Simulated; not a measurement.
# Sc4Te4Se4Sb, PBE: a self-consistent calculation at fixed positions

Program: an electronic-structure code (development build), plane waves with its own PAW datasets. The cell is a known structure type with other elements put in, then strained and with its atoms displaced. It was generated, and needn't be a real material.

## Input

Lengths are in Å, energies in eV and positions fractional. Keys for the starting density, mixing and convergence are left out.

```yaml
crystal:
  lattice:
    - [0.165668, 5.451636, 5.457524]
    - [5.597919, 0.200705, 5.422487]
    - [5.797404, 5.616084, 0.00122]
  atoms:
    - { symbol: Sc, position: [0.585791, 0.61953, 0.596151] }
    - { symbol: Sc, position: [0.185404, 0.597197, 0.606449] }
    - { symbol: Sc, position: [0.56118, 0.613452, 0.21468] }
    - { symbol: Sc, position: [0.646221, 0.191705, 0.620819] }
    - { symbol: Te, position: [0.834381, 0.854714, 0.872669] }
    - { symbol: Te, position: [0.421677, 0.884231, 0.824177] }
    - { symbol: Te, position: [0.884418, 0.835579, 0.38761] }
    - { symbol: Te, position: [0.815084, 0.426763, 0.867526] }
    - { symbol: Se, position: [0.369142, 0.373479, 0.38914] }
    - { symbol: Se, position: [0.890792, 0.409658, 0.343193] }
    - { symbol: Se, position: [0.322825, 0.349675, 0.904778] }
    - { symbol: Se, position: [0.361701, 0.916908, 0.374876] }
    - { symbol: Sb, position: [0.007388, 0.001285, 0.996709] }
kpoints:
  mp_grid: { grid: [3, 3, 3], shift: [0.5, 0.5, 0.5] }
magnetization:
  spin_polarized: false
scf:
  occupations: { method: fermi_dirac }
  lower_state_search: "off"
hamiltonian:
  pseudopotentials: { kind: paw }
  xc: pbe
basis:
  ecutwfc: 420
```

## Result

- Free energy: -64833.9484 eV per cell, -4987.2268 eV per atom (its zero depends on the PAW datasets)
- Energy extrapolated to zero smearing: -64833.9055 eV per cell
- Valence electrons: 187
- k-points at the start of the run: 14
- Spin: not polarised

Electrons near each atom are the smooth valence density's integral over a sphere (radii in Å: Sc 1.40, Te 1.40, Se 1.40, Sb 1.40). The spheres may overlap, only waves up to 11 Å⁻¹ are summed, and the values aren't ionic charges.

| Atom | Electrons |
|---|---|
| Sc 1 | 9.78 |
| Sc 2 | 9.78 |
| Sc 3 | 9.80 |
| Sc 4 | 9.78 |
| Te 5 | 14.29 |
| Te 6 | 14.29 |
| Te 7 | 14.30 |
| Te 8 | 14.25 |
| Se 9 | 15.18 |
| Se 10 | 15.11 |
| Se 11 | 15.06 |
| Se 12 | 15.10 |
| Sb 13 | 13.30 |

Long-wave Fourier components of the smooth valence density, as its integral over the cell times exp(-iG·r), in electrons:

| h k l | d, Å | Re | Im |
|---|---|---|---|
| 1 1 1 | 6.481 | -9.79 | -9.00 |
| 0 0 1 | 6.478 | -9.76 | 8.90 |
| 1 0 0 | 6.230 | -9.66 | 8.31 |
| 0 1 0 | 6.176 | -10.3 | 12.2 |
| 0 1 1 | 5.605 | 15.2 | -0.46 |
| 1 1 0 | 5.439 | -0.11 | -1.89 |
| 1 0 1 | 5.425 | 11.3 | -1.21 |
| 1 1 2 | 4.034 | 13.2 | -4.61 |
| 1 0 -1 | 3.916 | 17.7 | 8.79 |
| 1 2 1 | 3.891 | 14.7 | 9.74 |
| 2 1 1 | 3.854 | 10.6 | 6.70 |
| 0 1 -1 | 3.828 | 13.0 | -9.49 |
| 1 -1 0 | 3.776 | 14.2 | -4.36 |
| 0 1 2 | 3.428 | 11.1 | -1.30 |

This state isn't known to be the ground state.
